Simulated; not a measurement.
# Tl4Se4, r2SCAN: a self-consistent calculation at fixed positions

Program: an electronic-structure code (development build), plane waves with its own PAW datasets. The cell matches entry 1010454 of the Crystallography Open Database, at 0.998 times its volume per atom.

## Input

Lengths are in Å, energies in eV and positions fractional. Keys for the starting density, mixing and convergence are left out.

```yaml
crystal:
  lattice:
    - [-4.007508, 4.007508, 3.497825]
    - [4.007508, -4.007508, 3.497825]
    - [4.007508, 4.007508, -3.497825]
  atoms:
    - { symbol: Tl, position: [0.25, 0.25, 0.0] }
    - { symbol: Tl, position: [0.75, 0.75, 0.0] }
    - { symbol: Tl, position: [0.75, 0.25, 0.5] }
    - { symbol: Tl, position: [0.25, 0.75, 0.5] }
    - { symbol: Se, position: [0.679, 0.179, 0.858] }
    - { symbol: Se, position: [0.179, 0.321, 0.5] }
    - { symbol: Se, position: [0.321, 0.821, 0.142] }
    - { symbol: Se, position: [0.821, 0.679, 0.5] }
kpoints:
  mp_grid: { grid: [4, 4, 3], shift: [0.5, 0.5, 0.0] }
magnetization:
  spin_polarized: false
scf:
  occupations: { method: fermi_dirac }
  lower_state_search: "off"
hamiltonian:
  pseudopotentials: { kind: paw }
  xc: r2scan
basis:
  ecutwfc: 500
```

## Result

- Free energy: -67749.8237 eV per cell, -8468.7280 eV per atom (its zero depends on the PAW datasets)
- Energy extrapolated to zero smearing: -67749.8204 eV per cell
- Valence electrons: 116
- k-points at the start of the run: 16
- Spin: not polarised

Electrons near each atom are the smooth valence density's integral over a sphere (radii in Å: Tl 1.40, Se 1.40). The spheres may overlap, only waves up to 11 Å⁻¹ are summed, and the values aren't ionic charges.

| Atom | Electrons |
|---|---|
| Tl 1 | 11.16 |
| Tl 2 | 11.16 |
| Tl 3 | 11.29 |
| Tl 4 | 11.29 |
| Se 5 | 14.97 |
| Se 6 | 14.97 |
| Se 7 | 14.97 |
| Se 8 | 14.97 |

Long-wave Fourier components of the smooth valence density, as its integral over the cell times exp(-iG·r), in electrons:

| h k l | d, Å | Re | Im |
|---|---|---|---|
| 0 0 1 | 5.668 | -10.5 | 0.00 |
| 1 -1 0 | 5.668 | -10.5 | 0.00 |
| 1 -1 1 | 4.008 | 3.45 | 0.00 |
| 1 -1 -1 | 4.008 | 3.45 | 0.00 |
| 1 1 -1 | 3.498 | 16.1 | 0.00 |
| 0 1 1 | 3.190 | 31.9 | 0.00 |
| 0 1 -2 | 3.190 | -31.9 | 0.00 |
| 1 0 1 | 3.190 | -31.9 | 0.00 |
| 1 0 -2 | 3.190 | 31.9 | 0.00 |
| 1 -2 0 | 3.190 | -31.9 | 0.00 |
| 1 -2 1 | 3.190 | 31.9 | 0.00 |
| 2 -1 0 | 3.190 | 31.9 | 0.00 |
| 2 -1 -1 | 3.190 | -31.9 | 0.00 |
| 0 2 -1 | 2.977 | -8.13 | 0.00 |

This state isn't known to be the ground state.
